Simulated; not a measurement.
# SLuO4Bi2, r2SCAN: a self-consistent calculation at fixed positions

Program: an electronic-structure code (development build), plane waves with its own PAW datasets. The cell is a known structure type with other elements put in, at an estimated volume. It was generated, and needn't be a real material.

## Input

Lengths are in Å, energies in eV and positions fractional. Keys for the starting density, mixing and convergence are left out.

```yaml
crystal:
  lattice:
    - [3.82835, 0.0, 0.0]
    - [0.0, 3.82835, 0.0]
    - [0.0, 0.0, 8.86793]
  atoms:
    - { symbol: S, position: [0.0, 0.0, 0.5] }
    - { symbol: Lu, position: [0.0, 0.0, 0.0] }
    - { symbol: O, position: [0.5, 0.0, 0.848] }
    - { symbol: O, position: [0.0, 0.5, 0.848] }
    - { symbol: O, position: [0.5, 0.0, 0.152] }
    - { symbol: O, position: [0.0, 0.5, 0.152] }
    - { symbol: Bi, position: [0.5, 0.5, 0.7193] }
    - { symbol: Bi, position: [0.5, 0.5, 0.2807] }
kpoints:
  mp_grid: { grid: [5, 5, 2], shift: [0.0, 0.0, 0.0] }
magnetization:
  spin_polarized: false
scf:
  occupations: { method: gaussian, width: 0.0621 }
  lower_state_search: "off"
hamiltonian:
  pseudopotentials: { kind: paw }
  xc: r2scan
basis:
  ecutwfc: 500
```

## Result

- Free energy: -42750.4331 eV per cell, -5343.8041 eV per atom (its zero depends on the PAW datasets)
- Energy extrapolated to zero smearing: -42750.4267 eV per cell
- Valence electrons: 85
- k-points at the start of the run: 12
- Spin: not polarised

Electrons near each atom are the smooth valence density's integral over a sphere (radii in Å: S 1.32, Lu 1.40, O 0.95, Bi 1.40). The spheres may overlap, only waves up to 11 Å⁻¹ are summed, and the values aren't ionic charges.

| Atom | Electrons |
|---|---|
| S 1 | 5.08 |
| Lu 2 | 22.93 |
| O 3 | 5.73 |
| O 4 | 5.73 |
| O 5 | 5.73 |
| O 6 | 5.73 |
| Bi 7 | 12.70 |
| Bi 8 | 12.70 |

Long-wave Fourier components of the smooth valence density, as its integral over the cell times exp(-iG·r), in electrons:

| h k l | d, Å | Re | Im |
|---|---|---|---|
| 0 0 1 | 8.868 | 26.4 | 0.00 |
| 0 0 2 | 4.434 | -2.23 | 0.00 |
| 0 1 0 | 3.828 | 3.82 | 0.00 |
| 1 0 0 | 3.828 | 3.82 | 0.00 |
| 0 1 1 | 3.515 | 18.9 | 0.00 |
| 0 1 -1 | 3.515 | 18.9 | 0.00 |
| 1 0 1 | 3.515 | 18.9 | 0.00 |
| 1 0 -1 | 3.515 | 18.9 | 0.00 |
| 0 0 3 | 2.956 | 5.79 | 0.00 |
| 0 1 2 | 2.898 | 33.2 | 0.00 |
| 0 1 -2 | 2.898 | 33.2 | 0.00 |
| 1 0 2 | 2.898 | 33.2 | 0.00 |
| 1 0 -2 | 2.898 | 33.2 | 0.00 |
| 1 1 0 | 2.707 | 15.4 | 0.00 |

This state isn't known to be the ground state.
